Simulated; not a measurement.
# Cd2, HSE06: a self-consistent calculation at fixed positions

Program: an electronic-structure code (development build), plane waves with its own PAW datasets. The cell is a known structure type with other elements put in, then strained and with its atoms displaced. It was generated, and needn't be a real material.

## Input

Lengths are in Å, energies in eV and positions fractional. Keys for the starting density, mixing and convergence are left out.

```yaml
crystal:
  lattice:
    - [1.863516, 3.215113, 0.010951]
    - [-1.881424, 3.225452, 0.009858]
    - [0.001775, 0.019507, 6.061927]
  atoms:
    - { symbol: Cd, position: [0.385268, 0.126578, 0.180523] }
    - { symbol: Cd, position: [0.625153, 0.723408, 0.839916] }
kpoints:
  mp_grid: { grid: [4, 4, 2], shift: [0, 0, 0] }
magnetization:
  spin_polarized: false
scf:
  occupations: { method: methfessel_paxton, width: 0.1758 }
hamiltonian:
  pseudopotentials: { kind: paw }
  xc: hse06
basis:
  ecutwfc: 420
```

## Result

The hybrid ran on the mesh above. Its free energy and density were then corrected to a 6×6×3 mesh, by adding the change that a PBE run showed between the two meshes.

- Free energy: -16514.7954 eV per cell, -8257.3977 eV per atom (its zero depends on the PAW datasets)
- Valence electrons: 40
- k-points at the start of the run: 20
- Spin: not polarised

Electrons near each atom are the smooth valence density's integral over a sphere (radii in Å: Cd 1.40). The spheres may overlap, only waves up to 11 Å⁻¹ are summed, and the values aren't ionic charges.

| Atom | Electrons |
|---|---|
| Cd 1 | 18.69 |
| Cd 2 | 18.69 |

Long-wave Fourier components of the smooth valence density, as its integral over the cell times exp(-iG·r), in electrons:

| h k l | d, Å | Re | Im |
|---|---|---|---|
| 0 0 1 | 6.062 | 17.1 | -1.10 |
| 0 1 0 | 3.245 | 7.54 | 3.84 |
| 1 0 0 | 3.230 | -20.5 | 0.67 |
| 1 1 0 | 3.220 | -22.2 | -10.4 |
| 0 0 2 | 3.031 | -14.4 | 1.85 |
| 0 1 1 | 2.864 | -16.5 | -7.11 |
| 0 1 -1 | 2.858 | 21.9 | 13.0 |
| 1 0 1 | 2.855 | -24.6 | 2.40 |
| 1 1 1 | 2.852 | 0.21 | 0.08 |
| 1 0 -1 | 2.846 | 6.40 | 0.20 |
| 1 1 -1 | 2.836 | -19.3 | -10.6 |
| 0 1 2 | 2.218 | -19.0 | -6.77 |
| 1 0 2 | 2.214 | -3.82 | 0.62 |
| 1 1 2 | 2.214 | 17.5 | 5.61 |

This state isn't known to be the ground state.
